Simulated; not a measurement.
# CdMgC2O6, PBE: a self-consistent calculation at fixed positions

Program: an electronic-structure code (development build), plane waves with its own PAW datasets. The cell is strained, with displaced atoms. It was generated, and needn't be a real material.

## Input

Lengths are in Å, energies in eV and positions fractional. Keys for the starting density, mixing and convergence are left out.

```yaml
crystal:
  lattice:
    - [2.352776, 4.189684, 0.000777]
    - [-2.403866, 4.21918, 0.005111]
    - [0.0123, -2.799244, 5.477535]
  atoms:
    - { symbol: Cd, position: [0.996676, 0.989323, 0.982942] }
    - { symbol: Mg, position: [0.519145, 0.488963, 0.46353] }
    - { symbol: C, position: [0.23381, 0.29768, 0.791913] }
    - { symbol: C, position: [0.701459, 0.832817, 0.205894] }
    - { symbol: O, position: [0.796649, 0.759265, 0.838343] }
    - { symbol: O, position: [0.345705, 0.776928, 0.859234] }
    - { symbol: O, position: [0.745386, 0.338868, 0.813348] }
    - { symbol: O, position: [0.225533, 0.326385, 0.177727] }
    - { symbol: O, position: [0.665353, 0.298757, 0.159335] }
    - { symbol: O, position: [0.257822, 0.694466, 0.167594] }
kpoints:
  mp_grid: { grid: [5, 5, 4], shift: [0.0, 0.0, 0.5] }
magnetization:
  spin_polarized: false
scf:
  occupations: { method: fermi_dirac }
  lower_state_search: "off"
hamiltonian:
  pseudopotentials: { kind: paw }
  xc: pbe
basis:
  ecutwfc: 420
```

## Result

- Free energy: -14049.5672 eV per cell, -1404.9567 eV per atom (its zero depends on the PAW datasets)
- Energy extrapolated to zero smearing: -14049.4870 eV per cell
- Valence electrons: 74
- k-points at the start of the run: 50
- Spin: not polarised

Electrons near each atom are the smooth valence density's integral over a sphere (radii in Å: Cd 1.40, Mg 1.40, C 1.06, O 0.95). The spheres may overlap, only waves up to 11 Å⁻¹ are summed, and the values aren't ionic charges.

| Atom | Electrons |
|---|---|
| Cd 1 | 21.53 |
| Mg 2 | 9.44 |
| C 3 | 2.84 |
| C 4 | 2.86 |
| O 5 | 5.83 |
| O 6 | 5.61 |
| O 7 | 5.51 |
| O 8 | 5.49 |
| O 9 | 5.59 |
| O 10 | 5.64 |

Long-wave Fourier components of the smooth valence density, as its integral over the cell times exp(-iG·r), in electrons:

| h k l | d, Å | Re | Im |
|---|---|---|---|
| 0 0 1 | 5.479 | 27.1 | -0.48 |
| 1 1 -1 | 4.072 | 3.68 | 3.16 |
| 0 1 0 | 4.037 | 1.10 | 1.33 |
| 1 0 0 | 3.994 | 3.57 | 1.27 |
| 1 1 0 | 3.745 | 25.6 | 1.91 |
| 0 1 -1 | 3.710 | 23.1 | -1.26 |
| 1 0 -1 | 3.683 | 25.4 | -5.87 |
| 1 1 -2 | 2.937 | 13.4 | -4.16 |
| 0 1 1 | 2.928 | 13.6 | 7.38 |
| 1 0 1 | 2.908 | 12.4 | 3.29 |
| 0 0 2 | 2.740 | 2.93 | 5.84 |
| 1 1 1 | 2.591 | 13.4 | 0.05 |
| 0 1 -2 | 2.577 | 15.2 | 0.22 |
| 1 0 -2 | 2.570 | 11.6 | 0.03 |

This state isn't known to be the ground state.
